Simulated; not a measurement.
# Sm3As3, a composed functional: a self-consistent calculation at fixed positions

Program: an electronic-structure code (development build), plane waves with its own PAW datasets. The cell is a slab in vacuum. It was generated, and needn't be a real material.

## Input

Lengths are in Å, energies in eV and positions fractional. Keys for the starting density, mixing and convergence are left out.

```yaml
crystal:
  lattice:
    - [5.794384, 0.0, 0.0]
    - [0.023773, -4.118274, 0.0]
    - [0.0, 0.0, 18.615332]
  atoms:
    - { symbol: Sm, position: [0.722882, 0.286347, 0.055531] }
    - { symbol: Sm, position: [0.232179, 0.744188, 0.164466] }
    - { symbol: Sm, position: [0.73822, 0.26508, 0.27999] }
    - { symbol: As, position: [0.250871, 0.254458, 0.053415] }
    - { symbol: As, position: [0.718049, 0.749822, 0.15957] }
    - { symbol: As, position: [0.278905, 0.314484, 0.274891] }
kpoints:
  mp_grid: { grid: [3, 5, 1], shift: [0.5, 0.5, 0.0] }
magnetization:
  spin_polarized: false
scf:
  occupations: { method: fermi_dirac }
  lower_state_search: standard
hamiltonian:
  pseudopotentials: { kind: paw }
  xc: { exchange: r2scan, correlation: pbe }
basis:
  ecutwfc: 500
```

## Result

- Free energy: -39354.2829 eV per cell, -6559.0471 eV per atom (its zero depends on the PAW datasets)
- Energy extrapolated to zero smearing: -39354.0452 eV per cell
- Valence electrons: 93
- k-points at the start of the run: 8
- Spin: not polarised

Electrons near each atom are the smooth valence density's integral over a sphere (radii in Å: Sm 1.40, As 1.40). The spheres may overlap, only waves up to 11 Å⁻¹ are summed, and the values aren't ionic charges.

| Atom | Electrons |
|---|---|
| Sm 1 | 13.72 |
| Sm 2 | 13.70 |
| Sm 3 | 13.69 |
| As 4 | 14.14 |
| As 5 | 14.36 |
| As 6 | 14.18 |

Long-wave Fourier components of the smooth valence density, as its integral over the cell times exp(-iG·r), in electrons:

| h k l | d, Å | Re | Im |
|---|---|---|---|
| 0 0 1 | 18.615 | 39.5 | -66.3 |
| 0 0 2 | 9.308 | -18.0 | -34.7 |
| 0 0 3 | 6.205 | 0.25 | -2.02 |
| 1 0 0 | 5.794 | -6.95 | -1.25 |
| 1 0 1 | 5.532 | -2.81 | 4.51 |
| 1 0 -1 | 5.532 | -1.65 | -5.77 |
| 1 0 2 | 4.919 | 2.23 | 1.57 |
| 1 0 -2 | 4.919 | 1.54 | -1.33 |
| 0 0 4 | 4.654 | 9.16 | -20.0 |
| 1 0 3 | 4.235 | 0.38 | -2.19 |
| 1 0 -3 | 4.235 | -2.96 | -0.83 |
| 0 1 0 | 4.118 | -9.14 | -22.0 |
| 0 1 1 | 4.021 | -11.7 | 1.49 |
| 0 1 -1 | 4.021 | 7.86 | -12.6 |

This state isn't known to be the ground state.
